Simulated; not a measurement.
# Zn2Cl4, PBE: a self-consistent calculation at fixed positions

Program: an electronic-structure code (development build), plane waves with its own PAW datasets. The cell is a crystal's, with a point defect. It was generated, and needn't be a real material.

## Input

Lengths are in Å, energies in eV and positions fractional. Keys for the starting density, mixing and convergence are left out.

```yaml
crystal:
  lattice:
    - [2.372179, -4.877794, -3.195876]
    - [-0.064356, 1.827662, -3.184553]
    - [6.151537, -0.070615, 0.07867]
  atoms:
    - { symbol: Zn, position: [0.961264, 0.979116, 0.045694] }
    - { symbol: Cl, position: [0.478315, 0.502651, 0.002047] }
    - { symbol: Zn, position: [0.265584, 0.498592, 0.764984] }
    - { symbol: Cl, position: [0.755324, 0.937308, 0.785309] }
    - { symbol: Cl, position: [0.225846, 0.933491, 0.239034] }
    - { symbol: Cl, position: [0.760259, 0.449068, 0.257987] }
kpoints:
  mp_grid: { grid: [3, 5, 3], shift: [0.0, 0.5, 0.0] }
magnetization:
  spin_polarized: false
scf:
  occupations: { method: fermi_dirac }
  lower_state_search: "off"
hamiltonian:
  pseudopotentials: { kind: paw }
  xc: pbe
total_charge: -2
basis:
  ecutwfc: 420
```

## Result

- Free energy: -10943.9657 eV per cell, -1823.9943 eV per atom (its zero depends on the PAW datasets)
- Energy extrapolated to zero smearing: -10943.9250 eV per cell
- Valence electrons: 54
- k-points at the start of the run: 23
- Spin: not polarised

Electrons near each atom are the smooth valence density's integral over a sphere (radii in Å: Zn 1.40, Cl 1.28). The spheres may overlap, only waves up to 11 Å⁻¹ are summed, and the values aren't ionic charges.

| Atom | Electrons |
|---|---|
| Zn 1 | 11.58 |
| Cl 2 | 6.55 |
| Zn 3 | 11.25 |
| Cl 4 | 6.39 |
| Cl 5 | 6.43 |
| Cl 6 | 6.42 |

Long-wave Fourier components of the smooth valence density, as its integral over the cell times exp(-iG·r), in electrons:

| h k l | d, Å | Re | Im |
|---|---|---|---|
| 1 0 0 | 5.813 | 5.09 | -3.07 |
| 0 0 1 | 5.684 | 18.4 | 1.77 |
| 1 0 1 | 5.167 | 9.50 | -3.52 |
| 0 1 0 | 3.662 | -0.58 | 3.24 |
| 1 0 -1 | 3.458 | -1.37 | 5.05 |
| 1 1 0 | 3.195 | 14.4 | 8.95 |
| 0 1 -1 | 3.161 | 5.51 | 8.98 |
| 2 0 1 | 3.114 | 7.80 | -2.11 |
| 1 0 2 | 3.054 | 3.51 | 1.74 |
| 1 -1 0 | 3.010 | 12.0 | 6.26 |
| 0 1 1 | 3.002 | 4.05 | -5.74 |
| 1 1 1 | 2.998 | -6.17 | -0.60 |
| 1 -1 1 | 2.978 | -5.88 | 4.95 |
| 2 0 0 | 2.906 | -7.54 | 5.94 |

This state isn't known to be the ground state.
